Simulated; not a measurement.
# Ir2Li2Sn8, a composed functional: a self-consistent calculation at fixed positions

Program: an electronic-structure code (development build), plane waves with its own PAW datasets. The cell matches entry 1529009 of the Crystallography Open Database, at 1.000 times its volume per atom.

## Input

Lengths are in Å, energies in eV and positions fractional. Keys for the starting density, mixing and convergence are left out.

```yaml
crystal:
  lattice:
    - [-3.27773318, 3.27773318, 5.64236855]
    - [3.27773318, -3.27773318, 5.64236855]
    - [3.27773318, 3.27773318, -5.64236855]
  atoms:
    - { symbol: Ir, position: [0.25, 0.25, 0.0] }
    - { symbol: Ir, position: [0.75, 0.75, 0.0] }
    - { symbol: Li, position: [0.0, 0.0, 0.0] }
    - { symbol: Li, position: [0.5, 0.5, 0.0] }
    - { symbol: Sn, position: [0.7095, 0.5245, 0.5] }
    - { symbol: Sn, position: [0.5245, 0.0245, 0.815] }
    - { symbol: Sn, position: [0.0245, 0.2095, 0.5] }
    - { symbol: Sn, position: [0.2095, 0.7095, 0.185] }
    - { symbol: Sn, position: [0.7905, 0.2905, 0.815] }
    - { symbol: Sn, position: [0.9755, 0.7905, 0.5] }
    - { symbol: Sn, position: [0.4755, 0.9755, 0.185] }
    - { symbol: Sn, position: [0.2905, 0.4755, 0.5] }
kpoints:
  mp_grid: { grid: [3, 3, 4], shift: [0.5, 0.5, 0.0] }
magnetization:
  spin_polarized: false
scf:
  occupations: { method: fermi_dirac, width: 0.0144 }
  lower_state_search: "off"
hamiltonian:
  pseudopotentials: { kind: paw }
  xc: { exchange: { slater: 0.88, rpbe: 0.12 }, correlation: pbe }
basis:
  ecutwfc: 420
```

## Result

- Free energy: -70425.7985 eV per cell, -5868.8165 eV per atom (its zero depends on the PAW datasets)
- Energy extrapolated to zero smearing: -70425.7970 eV per cell
- Valence electrons: 152
- k-points at the start of the run: 14
- Spin: not polarised

Electrons near each atom are the smooth valence density's integral over a sphere (radii in Å: Ir 1.40, Li 1.40, Sn 1.40). The spheres may overlap, only waves up to 11 Å⁻¹ are summed, and the values aren't ionic charges.

| Atom | Electrons |
|---|---|
| Ir 1 | 15.98 |
| Ir 2 | 15.98 |
| Li 3 | 2.93 |
| Li 4 | 2.93 |
| Sn 5 | 12.30 |
| Sn 6 | 12.30 |
| Sn 7 | 12.30 |
| Sn 8 | 12.30 |
| Sn 9 | 12.30 |
| Sn 10 | 12.30 |
| Sn 11 | 12.30 |
| Sn 12 | 12.30 |

Long-wave Fourier components of the smooth valence density, as its integral over the cell times exp(-iG·r), in electrons:

| h k l | d, Å | Re | Im |
|---|---|---|---|
| 1 1 -1 | 5.642 | -33.4 | 0.00 |
| 0 0 1 | 4.635 | 5.48 | 0.00 |
| 1 -1 0 | 4.635 | 5.49 | 0.00 |
| 0 2 -1 | 3.582 | -16.8 | 0.00 |
| 1 1 0 | 3.582 | -16.8 | 0.00 |
| 1 1 -2 | 3.582 | -16.8 | 0.00 |
| 2 0 -1 | 3.582 | -16.8 | 0.00 |
| 1 -1 1 | 3.278 | -2.11 | 0.00 |
| 1 -1 -1 | 3.278 | -2.11 | 0.00 |
| 0 1 1 | 2.837 | 31.8 | 0.00 |
| 0 1 -2 | 2.837 | -31.8 | 0.00 |
| 1 0 1 | 2.837 | -31.8 | 0.00 |
| 1 0 -2 | 2.837 | 31.8 | 0.00 |
| 1 -2 0 | 2.837 | -31.8 | 0.00 |

This state isn't known to be the ground state.
